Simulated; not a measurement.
# Pt4Sb8, r2SCAN: a self-consistent calculation at fixed positions

Program: an electronic-structure code (development build), plane waves with its own PAW datasets. The cell is a slab in vacuum. It was generated, and needn't be a real material.

## Input

Lengths are in Å, energies in eV and positions fractional. Keys for the starting density, mixing and convergence are left out.

```yaml
crystal:
  lattice:
    - [6.466456, 0.0, 0.0]
    - [0.026921, -6.461754, 0.0]
    - [0.0, 0.0, 22.59410085]
  atoms:
    - { symbol: Pt, position: [0.986593, 0.956062, 0.62379561] }
    - { symbol: Pt, position: [0.508952, 0.996181, 0.48293172] }
    - { symbol: Pt, position: [0.017824, 0.469275, 0.48502803] }
    - { symbol: Pt, position: [0.48189, 0.477628, 0.6230379] }
    - { symbol: Sb, position: [0.383842, 0.398062, 0.43947744] }
    - { symbol: Sb, position: [0.892066, 0.62592, 0.37687806] }
    - { symbol: Sb, position: [0.633691, 0.12613, 0.58548796] }
    - { symbol: Sb, position: [0.10399, 0.861616, 0.51655664] }
    - { symbol: Sb, position: [0.625901, 0.624241, 0.51034034] }
    - { symbol: Sb, position: [0.135025, 0.3653, 0.58337014] }
    - { symbol: Sb, position: [0.373286, 0.867014, 0.37620439] }
    - { symbol: Sb, position: [0.868541, 0.104502, 0.44499385] }
kpoints:
  mp_grid: { grid: [3, 3, 1], shift: [0.0, 0.0, 0.0] }
magnetization:
  spin_polarized: false
scf:
  occupations: { method: fermi_dirac }
  lower_state_search: "off"
hamiltonian:
  pseudopotentials: { kind: paw }
  xc: r2scan
efield:
  axis: 3
  dipole_correction: true
basis:
  ecutwfc: 500
```

## Result

- Free energy: -102136.6340 eV per cell, -8511.3862 eV per atom (its zero depends on the PAW datasets)
- Energy extrapolated to zero smearing: -102136.5192 eV per cell
- Valence electrons: 192
- k-points at the start of the run: 5
- Spin: not polarised

Electrons near each atom are the smooth valence density's integral over a sphere (radii in Å: Pt 1.40, Sb 1.40). The spheres may overlap, only waves up to 11 Å⁻¹ are summed, and the values aren't ionic charges.

| Atom | Electrons |
|---|---|
| Pt 1 | 16.85 |
| Pt 2 | 17.20 |
| Pt 3 | 17.27 |
| Pt 4 | 16.92 |
| Sb 5 | 13.12 |
| Sb 6 | 12.89 |
| Sb 7 | 13.08 |
| Sb 8 | 13.16 |
| Sb 9 | 13.16 |
| Sb 10 | 13.14 |
| Sb 11 | 12.90 |
| Sb 12 | 13.15 |

Long-wave Fourier components of the smooth valence density, as its integral over the cell times exp(-iG·r), in electrons:

| h k l | d, Å | Re | Im |
|---|---|---|---|
| 0 0 1 | 22.594 | -165 | 7.59 |
| 0 0 2 | 11.297 | 98.7 | -9.90 |
| 0 0 3 | 7.531 | -28.4 | 4.49 |
| 1 0 0 | 6.466 | 1.22 | -0.35 |
| 0 1 0 | 6.462 | -1.03 | 2.73 |
| 1 0 1 | 6.217 | -1.50 | 0.40 |
| 1 0 -1 | 6.217 | -0.72 | -0.72 |
| 0 1 1 | 6.213 | 14.7 | 0.49 |
| 0 1 -1 | 6.213 | -12.9 | -1.06 |
| 0 0 4 | 5.649 | -14.2 | 6.97 |
| 1 0 2 | 5.612 | 1.21 | 0.12 |
| 1 0 -2 | 5.612 | 0.60 | 2.59 |
| 0 1 2 | 5.609 | -19.0 | -5.46 |
| 0 1 -2 | 5.609 | 18.0 | -3.09 |

This state isn't known to be the ground state.
